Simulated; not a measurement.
# Os2TbPt2, a composed functional: a self-consistent calculation at fixed positions

Program: an electronic-structure code (development build), plane waves with its own PAW datasets. The cell is a known structure type with other elements put in, at an estimated volume. It was generated, and needn't be a real material.

## Input

Lengths are in Å, energies in eV and positions fractional. Keys for the starting density, mixing and convergence are left out.

```yaml
crystal:
  lattice:
    - [0.0, 4.082933, 0.0]
    - [4.082933, 0.0, 0.0]
    - [2.041467, 2.041467, -4.920564]
  atoms:
    - { symbol: Os, position: [0.75, 0.25, 0.5] }
    - { symbol: Os, position: [0.25, 0.75, 0.5] }
    - { symbol: Tb, position: [0.0, 0.0, 0.0] }
    - { symbol: Pt, position: [0.372, 0.372, 0.256] }
    - { symbol: Pt, position: [0.628, 0.628, 0.744] }
kpoints:
  mp_grid: { grid: [5, 5, 4], shift: [0.5, 0.5, 0.0] }
magnetization:
  spin_polarized: false
scf:
  occupations: { method: fermi_dirac }
  lower_state_search: standard
hamiltonian:
  pseudopotentials: { kind: paw }
  xc: { exchange: r2scan, correlation: pbesol }
basis:
  ecutwfc: 500
```

## Result

- Free energy: -57881.6152 eV per cell, -11576.3230 eV per atom (its zero depends on the PAW datasets)
- Energy extrapolated to zero smearing: -57881.5153 eV per cell
- Valence electrons: 87
- k-points at the start of the run: 33
- Spin: not polarised

Electrons near each atom are the smooth valence density's integral over a sphere (radii in Å: Os 1.40, Tb 1.40, Pt 1.40). The spheres may overlap, only waves up to 11 Å⁻¹ are summed, and the values aren't ionic charges.

| Atom | Electrons |
|---|---|
| Os 1 | 15.56 |
| Os 2 | 15.56 |
| Tb 3 | 16.86 |
| Pt 4 | 17.89 |
| Pt 5 | 17.89 |

Long-wave Fourier components of the smooth valence density, as its integral over the cell times exp(-iG·r), in electrons:

| h k l | d, Å | Re | Im |
|---|---|---|---|
| 0 0 1 | 4.921 | -11.4 | 0.00 |
| 0 1 1 | 3.771 | -4.43 | 0.00 |
| 1 0 1 | 3.771 | -4.43 | 0.00 |
| 0 1 0 | 3.771 | -4.43 | 0.00 |
| 1 0 0 | 3.771 | -4.43 | 0.00 |
| 1 1 1 | 2.887 | 14.5 | 0.00 |
| 1 -1 0 | 2.887 | 14.5 | 0.00 |
| 0 1 2 | 2.557 | 23.8 | 0.00 |
| 0 1 -1 | 2.557 | 23.8 | 0.00 |
| 1 0 2 | 2.557 | 23.8 | 0.00 |
| 1 0 -1 | 2.557 | 23.8 | 0.00 |
| 1 -1 1 | 2.490 | 23.8 | 0.00 |
| 1 -1 -1 | 2.490 | 23.8 | 0.00 |
| 1 1 0 | 2.490 | 23.8 | 0.00 |

This state isn't known to be the ground state.
